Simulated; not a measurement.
# Cu5F6Pb2, a composed functional: a self-consistent calculation at fixed positions

Program: an electronic-structure code (development build), plane waves with its own PAW datasets. The cell is a known structure type with other elements put in, at an estimated volume. It was generated, and needn't be a real material.

## Input

Lengths are in Å, energies in eV and positions fractional. Keys for the starting density, mixing and convergence are left out.

```yaml
crystal:
  lattice:
    - [2.89567719, 5.01545505, 0.0]
    - [-2.89567719, 5.01545505, 0.0]
    - [0.0, 0.0, 6.26819733]
  atoms:
    - { symbol: Cu, position: [0.0, 0.0, 0.264] }
    - { symbol: F, position: [0.397, 0.603, 0.829] }
    - { symbol: F, position: [0.0, 0.397, 0.829] }
    - { symbol: F, position: [0.603, 0.0, 0.829] }
    - { symbol: F, position: [0.603, 0.397, 0.215] }
    - { symbol: F, position: [0.0, 0.603, 0.215] }
    - { symbol: F, position: [0.397, 0.0, 0.215] }
    - { symbol: Cu, position: [0.5, 0.5, 0.522] }
    - { symbol: Cu, position: [0.0, 0.5, 0.522] }
    - { symbol: Cu, position: [0.5, 0.0, 0.522] }
    - { symbol: Pb, position: [0.3333, 0.3334, 0.022] }
    - { symbol: Pb, position: [0.6667, 0.6666, 0.022] }
    - { symbol: Cu, position: [0.0, 0.0, 0.736] }
kpoints:
  mp_grid: { grid: [4, 4, 3], shift: [0.0, 0.0, 0.0] }
magnetization:
  spin_polarized: false
scf:
  occupations: { method: fermi_dirac }
  lower_state_search: "off"
hamiltonian:
  pseudopotentials: { kind: paw }
  xc: { exchange: r2scan, correlation: pbe }
basis:
  ecutwfc: 500
```

## Result

- Free energy: -61839.0204 eV per cell, -4756.8477 eV per atom (its zero depends on the PAW datasets)
- Energy extrapolated to zero smearing: -61838.9469 eV per cell
- Valence electrons: 165
- k-points at the start of the run: 17
- Spin: not polarised

Electrons near each atom are the smooth valence density's integral over a sphere (radii in Å: Cu 1.40, F 0.96, Pb 1.40). The spheres may overlap, only waves up to 11 Å⁻¹ are summed, and the values aren't ionic charges.

| Atom | Electrons |
|---|---|
| Cu 1 | 18.06 |
| F 2 | 6.84 |
| F 3 | 6.84 |
| F 4 | 6.84 |
| F 5 | 6.84 |
| F 6 | 6.84 |
| F 7 | 6.84 |
| Cu 8 | 18.36 |
| Cu 9 | 18.36 |
| Cu 10 | 18.36 |
| Pb 11 | 12.40 |
| Pb 12 | 12.40 |
| Cu 13 | 18.05 |

Long-wave Fourier components of the smooth valence density, as its integral over the cell times exp(-iG·r), in electrons:

| h k l | d, Å | Re | Im |
|---|---|---|---|
| 0 0 1 | 6.268 | -18.8 | 2.20 |
| 0 1 0 | 5.016 | -1.26 | 0.00 |
| 1 0 0 | 5.016 | -1.25 | 0.00 |
| 1 1 0 | 5.016 | -1.25 | 0.00 |
| 0 1 1 | 3.916 | 1.18 | -0.56 |
| 0 1 -1 | 3.916 | 1.18 | 0.56 |
| 1 0 1 | 3.916 | 1.19 | -0.57 |
| 1 0 -1 | 3.916 | 1.19 | 0.57 |
| 1 1 1 | 3.916 | 1.19 | -0.57 |
| 1 1 -1 | 3.916 | 1.19 | 0.57 |
| 0 0 2 | 3.134 | 4.73 | -9.65 |
| 1 2 0 | 2.896 | 14.8 | 0.00 |
| 1 -1 0 | 2.896 | 14.8 | 0.00 |
| 2 1 0 | 2.896 | 14.8 | 0.00 |

This state isn't known to be the ground state.
